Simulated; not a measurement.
# NiO2H2FeSc3C4, PBE: a self-consistent calculation at fixed positions

Program: an electronic-structure code (development build), plane waves with its own PAW datasets. The cell is a stack of two films. It was generated, and needn't be a real material.

## Input

Lengths are in Å, energies in eV and positions fractional. Keys for the starting density, mixing and convergence are left out.

```yaml
crystal:
  lattice:
    - [3.16544, -0.003241, 0.047555]
    - [0.004484, -4.471941, -0.0031]
    - [0.136017, 0.006409, 9.183043]
  atoms:
    - { symbol: Ni, position: [0.715901, 0.634821, 0.24287] }
    - { symbol: O, position: [0.191492, 0.876469, 0.137766] }
    - { symbol: O, position: [0.667691, 0.420055, 0.050904] }
    - { symbol: H, position: [0.185878, 0.095445, 0.140499] }
    - { symbol: H, position: [0.676451, 0.213236, 0.052145] }
    - { symbol: Fe, position: [0.93733, 0.51094, 0.895031] }
    - { symbol: Sc, position: [0.469035, 0.999429, 0.879913] }
    - { symbol: Sc, position: [0.936408, 0.027841, 0.479353] }
    - { symbol: Sc, position: [0.439218, 0.476827, 0.629239] }
    - { symbol: C, position: [0.932252, 0.86226, 0.717854] }
    - { symbol: C, position: [0.942183, 0.160606, 0.724292] }
    - { symbol: C, position: [0.427524, 0.706812, 0.387914] }
    - { symbol: C, position: [0.429863, 0.339708, 0.396312] }
kpoints:
  mp_grid: { grid: [6, 4, 2], shift: [0.0, 0.5, 0.5] }
magnetization:
  spin_polarized: false
scf:
  occupations: { method: gaussian, width: 0.0525 }
  lower_state_search: "off"
hamiltonian:
  pseudopotentials: { kind: paw }
  xc: pbe
basis:
  ecutwfc: 420
```

## Result

- Free energy: -18893.4246 eV per cell, -1453.3404 eV per atom (its zero depends on the PAW datasets)
- Energy extrapolated to zero smearing: -18893.4188 eV per cell
- Valence electrons: 97
- k-points at the start of the run: 24
- Spin: not polarised

Electrons near each atom are the smooth valence density's integral over a sphere (radii in Å: Ni 1.38, O 0.95, H 0.66, Fe 1.40, Sc 1.40, C 1.06). The spheres may overlap, only waves up to 11 Å⁻¹ are summed, and the values aren't ionic charges.

| Atom | Electrons |
|---|---|
| Ni 1 | 18.34 |
| O 2 | 5.78 |
| O 3 | 6.00 |
| H 4 | 1.04 |
| H 5 | 1.21 |
| Fe 6 | 16.50 |
| Sc 7 | 10.07 |
| Sc 8 | 10.04 |
| Sc 9 | 9.96 |
| C 10 | 4.31 |
| C 11 | 4.40 |
| C 12 | 4.14 |
| C 13 | 3.80 |

Long-wave Fourier components of the smooth valence density, as its integral over the cell times exp(-iG·r), in electrons:

| h k l | d, Å | Re | Im |
|---|---|---|---|
| 0 0 1 | 9.180 | 6.62 | 0.58 |
| 0 0 2 | 4.590 | -5.03 | 8.54 |
| 0 1 0 | 4.472 | -14.5 | 10.1 |
| 0 1 -1 | 4.023 | -21.0 | -1.41 |
| 0 1 1 | 4.018 | 5.92 | 6.08 |
| 0 1 -2 | 3.205 | 6.02 | -13.8 |
| 0 1 2 | 3.201 | 6.87 | -13.9 |
| 1 0 0 | 3.164 | 0.79 | 16.3 |
| 0 0 3 | 3.060 | -8.64 | 15.7 |
| 1 0 1 | 3.019 | 11.4 | 11.2 |
| 1 0 -1 | 2.965 | -4.84 | -1.79 |
| 1 0 2 | 2.642 | -0.20 | -1.77 |
| 1 1 0 | 2.586 | -1.47 | -13.3 |
| 1 -1 0 | 2.581 | 8.12 | -13.5 |

This state isn't known to be the ground state.
